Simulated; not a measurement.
# NdBaFe2O5, PBE: a self-consistent calculation at fixed positions

Program: an electronic-structure code (development build), plane waves with its own PAW datasets. The cell is strained, with displaced atoms. It was generated, and needn't be a real material.

## Input

Lengths are in Å, energies in eV and positions fractional. Keys for the starting density, mixing and convergence are left out.

```yaml
crystal:
  lattice:
    - [3.867919, -0.035656, -0.026414]
    - [-0.035544, 3.876831, -0.007448]
    - [-0.050888, -0.014395, 7.489831]
  atoms:
    - { symbol: Nd, position: [0.991339, 0.000227, 0.497258] }
    - { symbol: Ba, position: [0.988466, 0.020282, 0.993677] }
    - { symbol: Fe, position: [0.502495, 0.505273, 0.299814] }
    - { symbol: Fe, position: [0.507083, 0.485221, 0.762376] }
    - { symbol: O, position: [0.485907, 0.512586, 0.029489] }
    - { symbol: O, position: [0.497737, 0.019468, 0.297194] }
    - { symbol: O, position: [0.495494, 0.960437, 0.671998] }
    - { symbol: O, position: [0.948953, 0.501587, 0.311032] }
    - { symbol: O, position: [0.020301, 0.484057, 0.668363] }
kpoints:
  mp_grid: { grid: [5, 5, 3], shift: [0.5, 0.0, 0.0] }
magnetization:
  spin_polarized: false
scf:
  occupations: { method: fermi_dirac }
  lower_state_search: "off"
hamiltonian:
  pseudopotentials: { kind: paw }
  xc: pbe
basis:
  ecutwfc: 420
```

## Result

- Free energy: -25081.6726 eV per cell, -2786.8525 eV per atom (its zero depends on the PAW datasets)
- Energy extrapolated to zero smearing: -25081.3306 eV per cell
- Valence electrons: 86
- k-points at the start of the run: 38
- Spin: not polarised

Electrons near each atom are the smooth valence density's integral over a sphere (radii in Å: Nd 1.40, Ba 1.40, Fe 1.40, O 0.95). The spheres may overlap, only waves up to 11 Å⁻¹ are summed, and the values aren't ionic charges.

| Atom | Electrons |
|---|---|
| Nd 1 | 11.72 |
| Ba 2 | 7.42 |
| Fe 3 | 16.69 |
| Fe 4 | 15.95 |
| O 5 | 5.63 |
| O 6 | 5.69 |
| O 7 | 5.66 |
| O 8 | 5.75 |
| O 9 | 5.66 |

Long-wave Fourier components of the smooth valence density, as the integral over the cell of the density times exp(-iG·r), in electrons:

| h k l | d, Å | Re | Im |
|---|---|---|---|
| 0 0 1 | 7.489 | -11.1 | -1.01 |
| 0 1 0 | 3.876 | -17.2 | -0.85 |
| 1 0 0 | 3.867 | -17.4 | 1.89 |
| 0 0 2 | 3.745 | -17.9 | 6.03 |
| 1 0 -1 | 3.455 | -7.28 | -1.38 |
| 0 1 -1 | 3.448 | -5.26 | -0.75 |
| 0 1 1 | 3.437 | -4.33 | -0.33 |
| 1 0 1 | 3.417 | -4.13 | -0.08 |
| 1 -1 0 | 2.763 | 18.0 | 0.24 |
| 1 1 0 | 2.713 | 17.7 | -1.69 |
| 1 0 -2 | 2.709 | 26.3 | 4.65 |
| 0 1 -2 | 2.699 | 22.3 | 7.07 |
| 0 1 2 | 2.688 | 23.8 | -5.66 |
| 1 0 2 | 2.672 | 22.5 | -6.64 |

This state isn't known to be the ground state. Spin polarisation was switched off, and a magnetic state may lie much lower.
